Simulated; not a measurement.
# TiC4O4, r2SCAN: a self-consistent calculation at fixed positions

Program: an electronic-structure code (development build), plane waves with its own PAW datasets. The system is an isolated atom, molecule or cluster in a periodic box.

## Input

Lengths are in Å, energies in eV and positions fractional. Keys for the starting density, mixing and convergence are left out.

```yaml
crystal:
  lattice:
    - [11.067298, 0.0, 0.0]
    - [0.0, 15.253064, 0.0]
    - [0.0, 0.0, 15.387401]
  atoms:
    - { symbol: Ti, position: [0.509948305, 0.500836971, 0.494459803] }
    - { symbol: C, position: [0.43263618, 0.367981601, 0.522535775] }
    - { symbol: O, position: [0.399853688, 0.29012532, 0.538384903] }
    - { symbol: C, position: [0.458294313, 0.538942462, 0.635766464] }
    - { symbol: O, position: [0.436243456, 0.566332171, 0.712407561] }
    - { symbol: C, position: [0.572504932, 0.637037892, 0.473254629] }
    - { symbol: O, position: [0.600146312, 0.70987468, 0.452147995] }
    - { symbol: C, position: [0.533044909, 0.465359902, 0.355829475] }
    - { symbol: O, position: [0.56275126, 0.442376977, 0.287592439] }
kpoints:
  mp_grid: { grid: [1, 1, 1], shift: [0.0, 0.0, 0.0] }
magnetization:
  spin_polarized: false
scf:
  occupations: { method: fermi_dirac }
  lower_state_search: "off"
hamiltonian:
  pseudopotentials: { kind: paw }
  xc: r2scan
basis:
  ecutwfc: 500
```

## Result

- Free energy: -5776.1453 eV per cell, -641.7939 eV per atom (its zero depends on the PAW datasets)
- Energy extrapolated to zero smearing: -5776.0038 eV per cell
- Valence electrons: 52
- k-points at the start of the run: 1
- Spin: not polarised

Electrons near each atom are the smooth valence density's integral over a sphere (radii in Å: Ti 1.40, C 1.06, O 0.95). The spheres may overlap, only waves up to 11 Å⁻¹ are summed, and the values aren't ionic charges.

| Atom | Electrons |
|---|---|
| Ti 1 | 10.80 |
| C 2 | 4.18 |
| O 3 | 5.78 |
| C 4 | 4.11 |
| O 5 | 5.75 |
| C 6 | 4.51 |
| O 7 | 5.89 |
| C 8 | 4.72 |
| O 9 | 5.97 |

Long-wave Fourier components of the smooth valence density, as its integral over the cell times exp(-iG·r), in electrons:

| h k l | d, Å | Re | Im |
|---|---|---|---|
| 0 0 1 | 15.387 | -38.4 | -0.91 |
| 0 1 0 | 15.253 | -38.2 | 0.53 |
| 1 0 0 | 11.067 | -46.0 | 0.53 |
| 0 1 1 | 10.833 | 24.4 | 0.56 |
| 0 1 -1 | 10.833 | 27.9 | -0.91 |
| 1 0 1 | 8.985 | 42.0 | 0.33 |
| 1 0 -1 | 8.985 | 25.7 | -1.38 |
| 1 1 0 | 8.958 | 27.8 | -0.95 |
| 1 -1 0 | 8.958 | 41.8 | -0.09 |
| 1 1 1 | 7.742 | -20.0 | 0.33 |
| 1 1 -1 | 7.742 | -11.8 | 0.97 |
| 1 -1 1 | 7.742 | -40.1 | -0.75 |
| 1 -1 -1 | 7.742 | -23.9 | 1.53 |
| 0 0 2 | 7.694 | 15.8 | 1.42 |

This state isn't known to be the ground state.
